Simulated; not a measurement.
# Co2O6BaPr, a composed functional: a self-consistent calculation at fixed positions

Program: an electronic-structure code (development build), plane waves with its own PAW datasets. The cell matches entry 1532088 of the Crystallography Open Database, at 1.017 times its volume per atom.

## Input

Lengths are in Å, energies in eV and positions fractional. Keys for the starting density, mixing and convergence are left out.

```yaml
crystal:
  lattice:
    - [3.929344, 0.0, 0.0]
    - [0.0, 3.929344, 0.0]
    - [0.0, 0.0, 7.672887]
  atoms:
    - { symbol: Co, position: [0.5, 0.5, 0.25] }
    - { symbol: Co, position: [0.5, 0.5, 0.75] }
    - { symbol: O, position: [0.5, 0.0, 0.2217] }
    - { symbol: O, position: [0.0, 0.5, 0.2217] }
    - { symbol: O, position: [0.5, 0.0, 0.7783] }
    - { symbol: O, position: [0.0, 0.5, 0.7783] }
    - { symbol: Ba, position: [0.0, 0.0, 0.0] }
    - { symbol: Pr, position: [0.0, 0.0, 0.5] }
    - { symbol: O, position: [0.5, 0.5, 0.0] }
    - { symbol: O, position: [0.5, 0.5, 0.5] }
kpoints:
  mp_grid: { grid: [5, 5, 3], shift: [0.5, 0.5, 0.5] }
magnetization:
  spin_polarized: false
scf:
  occupations: { method: fermi_dirac }
  lower_state_search: standard
hamiltonian:
  pseudopotentials: { kind: paw }
  xc: { exchange: r2scan, correlation: pbe }
basis:
  ecutwfc: 500
```

## Result

- Free energy: -26587.4121 eV per cell, -2658.7412 eV per atom (its zero depends on the PAW datasets)
- Energy extrapolated to zero smearing: -26587.2040 eV per cell
- Valence electrons: 93
- k-points at the start of the run: 38 (the crystal's symmetry wasn't imposed)
- Spin: not polarised

Electrons near each atom are the smooth valence density's integral over a sphere (radii in Å: Co 1.39, O 0.95, Ba 1.40, Pr 1.40). The spheres may overlap, only waves up to 11 Å⁻¹ are summed, and the values aren't ionic charges.

| Atom | Electrons |
|---|---|
| Co 1 | 17.37 |
| Co 2 | 17.37 |
| O 3 | 5.67 |
| O 4 | 5.67 |
| O 5 | 5.67 |
| O 6 | 5.67 |
| Ba 7 | 7.52 |
| Pr 8 | 10.07 |
| O 9 | 5.67 |
| O 10 | 5.70 |

Long-wave Fourier components of the smooth valence density, as its integral over the cell times exp(-iG·r), in electrons:

| h k l | d, Å | Re | Im |
|---|---|---|---|
| 0 0 1 | 7.673 | 1.52 | 0.00 |
| 0 1 0 | 3.929 | -25.2 | 0.00 |
| 1 0 0 | 3.929 | -25.2 | 0.00 |
| 0 0 2 | 3.836 | -24.0 | 0.00 |
| 0 1 1 | 3.497 | -2.11 | 0.00 |
| 0 1 -1 | 3.497 | -2.11 | 0.00 |
| 1 0 1 | 3.497 | -2.11 | 0.00 |
| 1 0 -1 | 3.497 | -2.11 | 0.00 |
| 1 1 0 | 2.779 | 23.1 | 0.00 |
| 1 -1 0 | 2.779 | 23.1 | 0.00 |
| 0 1 2 | 2.745 | 22.9 | 0.00 |
| 0 1 -2 | 2.745 | 22.9 | 0.00 |
| 1 0 2 | 2.745 | 22.9 | 0.00 |
| 1 0 -2 | 2.745 | 22.9 | 0.00 |

This state isn't known to be the ground state.
